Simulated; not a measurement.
# Si4Ho2Ti4, PBE: a self-consistent calculation at fixed positions

Program: an electronic-structure code (development build), plane waves with its own PAW datasets. The cell is a known structure type with other elements put in, at an estimated volume. It was generated, and needn't be a real material.

## Input

Lengths are in Å, energies in eV and positions fractional. Keys for the starting density, mixing and convergence are left out.

```yaml
crystal:
  lattice:
    - [0.0, 7.85142178, 0.0]
    - [3.92571089, 0.0, 0.0]
    - [1.96285495, 1.96285495, -5.34717316]
  atoms:
    - { symbol: Si, position: [0.19305, 0.3861, 0.2278], spin: 0.0 }
    - { symbol: Si, position: [0.69305, 0.3861, 0.2278], spin: 0.0 }
    - { symbol: Si, position: [0.30695, 0.6139, 0.7722], spin: 0.0 }
    - { symbol: Si, position: [0.80695, 0.6139, 0.7722], spin: 0.0 }
    - { symbol: Ho, position: [0.0, 0.0, 0.0], spin: 4.0 }
    - { symbol: Ho, position: [0.5, 0.0, 0.0], spin: -4.0 }
    - { symbol: Ti, position: [0.375, 0.25, 0.5], spin: 1.0 }
    - { symbol: Ti, position: [0.875, 0.25, 0.5], spin: -1.0 }
    - { symbol: Ti, position: [0.125, 0.75, 0.5], spin: 1.0 }
    - { symbol: Ti, position: [0.625, 0.75, 0.5], spin: -1.0 }
kpoints:
  mp_grid: { grid: [3, 5, 4], shift: [0.5, 0.5, 0.0] }
magnetization:
  spin_polarized: true
scf:
  occupations: { method: fermi_dirac }
hamiltonian:
  pseudopotentials: { kind: paw }
  xc: pbe
basis:
  ecutwfc: 420
```

## Result

- Free energy: -35185.6202 eV per cell, -3518.5620 eV per atom (its zero depends on the PAW datasets)
- Energy extrapolated to zero smearing: -35185.4218 eV per cell
- Valence electrons: 106
- k-points at the start of the run: 31
- Spin: collinear
- Total spin moment of the cell: about 0.0 μB

Electrons near each atom are the smooth valence density's integral over a sphere (radii in Å: Si 1.40, Ho 1.40, Ti 1.40). The spheres may overlap, only waves up to 11 Å⁻¹ are summed, and the values aren't ionic charges. The spin moments are the program's own, from other spheres that don't overlap.

| Atom | Electrons | Spin moment, μB |
|---|---|---|
| Si 1 | 3.87 | 0.00 |
| Si 2 | 3.87 | 0.00 |
| Si 3 | 3.87 | 0.00 |
| Si 4 | 3.87 | 0.00 |
| Ho 5 | 18.91 | 3.75 |
| Ho 6 | 18.91 | -3.75 |
| Ti 7 | 11.33 | 0.00 |
| Ti 8 | 11.33 | 0.00 |
| Ti 9 | 11.33 | 0.00 |
| Ti 10 | 11.33 | 0.00 |

Long-wave Fourier components of the smooth valence density, as its integral over the cell times exp(-iG·r), in electrons:

| h k l | d, Å | Re | Im |
|---|---|---|---|
| 0 0 1 | 5.347 | -3.27 | 0.00 |
| 2 0 0 | 3.685 | 25.2 | 0.00 |
| 0 1 0 | 3.685 | 25.2 | 0.00 |
| 0 1 1 | 3.685 | 25.2 | 0.00 |
| 2 0 1 | 3.685 | 25.2 | 0.00 |
| 2 1 1 | 2.776 | 1.67 | 0.00 |
| 2 -1 0 | 2.776 | 1.68 | 0.00 |
| 0 0 2 | 2.674 | 47.9 | 0.00 |
| 2 0 -1 | 2.639 | 26.1 | 0.00 |
| 0 1 2 | 2.639 | 26.1 | 0.00 |
| 0 1 -1 | 2.639 | 26.1 | 0.00 |
| 2 0 2 | 2.639 | 26.1 | 0.00 |
| 2 1 0 | 2.464 | 47.7 | 0.00 |
| 2 -1 -1 | 2.464 | 47.7 | 0.00 |

This state isn't known to be the ground state. An open f shell has many self-consistent states, and a run often ends in a higher one.
